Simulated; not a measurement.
# B4Ir4Cs2, r2SCAN0: a self-consistent calculation at fixed positions

Program: an electronic-structure code (development build), plane waves with its own PAW datasets. The cell is a known structure type with other elements put in, then strained and with its atoms displaced. It was generated, and needn't be a real material.

## Input

Lengths are in Å, energies in eV and positions fractional. Keys for the starting density, mixing and convergence are left out.

```yaml
crystal:
  lattice:
    - [0.004005, 4.973554, 3.166409]
    - [-0.007732, -4.970612, 3.161775]
    - [5.768724, 0.005329, -3.167494]
  atoms:
    - { symbol: B, position: [0.315627, 0.676124, 0.02054] }
    - { symbol: B, position: [0.698278, 0.35012, 0.030525] }
    - { symbol: B, position: [0.421867, 0.551153, 0.466804] }
    - { symbol: B, position: [0.08209, 0.924802, 0.505423] }
    - { symbol: Ir, position: [0.385572, 0.367818, 0.752698] }
    - { symbol: Ir, position: [0.621672, 0.643229, 0.249641] }
    - { symbol: Ir, position: [0.393129, 0.855519, 0.74906] }
    - { symbol: Ir, position: [0.127568, 0.631078, 0.268604] }
    - { symbol: Cs, position: [0.966454, 0.994079, 0.003658] }
    - { symbol: Cs, position: [0.757992, 0.253932, 0.49189] }
kpoints:
  mp_grid: { grid: [2, 2, 2], shift: [0, 0, 0] }
magnetization:
  spin_polarized: false
scf:
  occupations: { method: fermi_dirac }
hamiltonian:
  pseudopotentials: { kind: paw }
  xc: r2scan0
basis:
  ecutwfc: 500
```

## Result

The hybrid ran on the mesh above. Its free energy and density were then corrected to a 4×4×3 mesh, by adding the change that an r2SCAN run showed between the two meshes.

- Free energy: -59775.1386 eV per cell, -5977.5139 eV per atom (its zero depends on the PAW datasets)
- Valence electrons: 98
- k-points at the start of the run: 8
- Spin: not polarised

Electrons near each atom are the smooth valence density's integral over a sphere (radii in Å: B 1.15, Ir 1.40, Cs 1.40). The spheres may overlap, only waves up to 11 Å⁻¹ are summed, and the values aren't ionic charges.

| Atom | Electrons |
|---|---|
| B 1 | 2.64 |
| B 2 | 2.63 |
| B 3 | 2.72 |
| B 4 | 2.65 |
| Ir 5 | 15.96 |
| Ir 6 | 16.19 |
| Ir 7 | 15.95 |
| Ir 8 | 16.22 |
| Cs 9 | 6.78 |
| Cs 10 | 6.77 |

Long-wave Fourier components of the smooth valence density, as its integral over the cell times exp(-iG·r), in electrons:

| h k l | d, Å | Re | Im |
|---|---|---|---|
| 0 0 1 | 5.767 | -1.53 | -1.45 |
| 1 -1 0 | 4.972 | 0.12 | 4.04 |
| 0 1 -1 | 4.847 | -15.2 | -14.6 |
| 1 0 0 | 4.847 | -17.1 | -13.1 |
| 1 0 -1 | 4.846 | -15.1 | 18.7 |
| 0 1 0 | 4.839 | -15.5 | 17.8 |
| 1 -1 1 | 3.770 | 6.08 | 1.29 |
| 1 -1 -1 | 3.761 | 5.82 | 0.24 |
| 1 1 -1 | 3.164 | -0.14 | -0.27 |
| 0 1 -2 | 3.123 | 17.0 | -15.7 |
| 1 0 1 | 3.121 | 14.3 | -15.6 |
| 1 0 -2 | 3.120 | 16.9 | 14.8 |
| 0 1 1 | 3.116 | 17.5 | 14.6 |
| 0 0 2 | 2.883 | -28.0 | 2.14 |

This state isn't known to be the ground state.
